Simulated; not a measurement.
# Sb2Tb2, r2SCAN: a self-consistent calculation at fixed positions

Program: an electronic-structure code (development build), plane waves with its own PAW datasets. The cell is a crystal's, with a point defect. It was generated, and needn't be a real material.

## Input

Lengths are in Å, energies in eV and positions fractional. Keys for the starting density, mixing and convergence are left out.

```yaml
crystal:
  lattice:
    - [-3.051, 0.089805, 3.069579]
    - [3.108215, -0.006759, 3.126794]
    - [-0.096564, 6.304768, 0.083046]
  atoms:
    - { symbol: Sb, position: [0.0475, 0.999542, 0.002954] }
    - { symbol: Tb, position: [0.504775, 0.534523, 0.490199] }
    - { symbol: Sb, position: [0.96902, 0.975409, 0.525399] }
    - { symbol: Tb, position: [0.503932, 0.482205, 0.961278] }
kpoints:
  mp_grid: { grid: [4, 4, 3], shift: [0.0, 0.0, 0.0] }
magnetization:
  spin_polarized: false
scf:
  occupations: { method: fermi_dirac, width: 0.0127 }
  lower_state_search: standard
hamiltonian:
  pseudopotentials: { kind: paw }
  xc: r2scan
basis:
  ecutwfc: 500
```

## Result

- Free energy: -32902.4247 eV per cell, -8225.6062 eV per atom (its zero depends on the PAW datasets)
- Energy extrapolated to zero smearing: -32902.4209 eV per cell
- Valence electrons: 68
- k-points at the start of the run: 26
- Spin: not polarised

Electrons near each atom are the smooth valence density's integral over a sphere (radii in Å: Sb 1.40, Tb 1.40). The spheres may overlap, only waves up to 11 Å⁻¹ are summed, and the values aren't ionic charges.

| Atom | Electrons |
|---|---|
| Sb 1 | 13.23 |
| Tb 2 | 16.91 |
| Sb 3 | 13.25 |
| Tb 4 | 16.89 |

Long-wave Fourier components of the smooth valence density, as its integral over the cell times exp(-iG·r), in electrons:

| h k l | d, Å | Re | Im |
|---|---|---|---|
| 0 0 1 | 6.301 | -0.29 | 4.81 |
| 0 1 0 | 4.409 | -5.84 | 3.34 |
| 1 0 0 | 4.325 | -6.86 | -0.36 |
| 1 0 1 | 3.636 | -0.21 | -6.10 |
| 0 1 -1 | 3.618 | 0.12 | -4.85 |
| 0 1 1 | 3.607 | 0.65 | -6.75 |
| 1 0 -1 | 3.500 | 0.66 | -4.02 |
| 0 0 2 | 3.150 | 41.0 | 3.76 |
| 1 1 0 | 3.097 | 40.5 | -1.42 |
| 1 -1 0 | 3.078 | 41.0 | -1.72 |
| 1 1 1 | 2.810 | -0.64 | 1.45 |
| 1 -1 1 | 2.801 | -0.10 | -3.11 |
| 1 1 -1 | 2.750 | 1.08 | -4.68 |
| 1 -1 -1 | 2.732 | -0.88 | -9.24 |

This state isn't known to be the ground state.
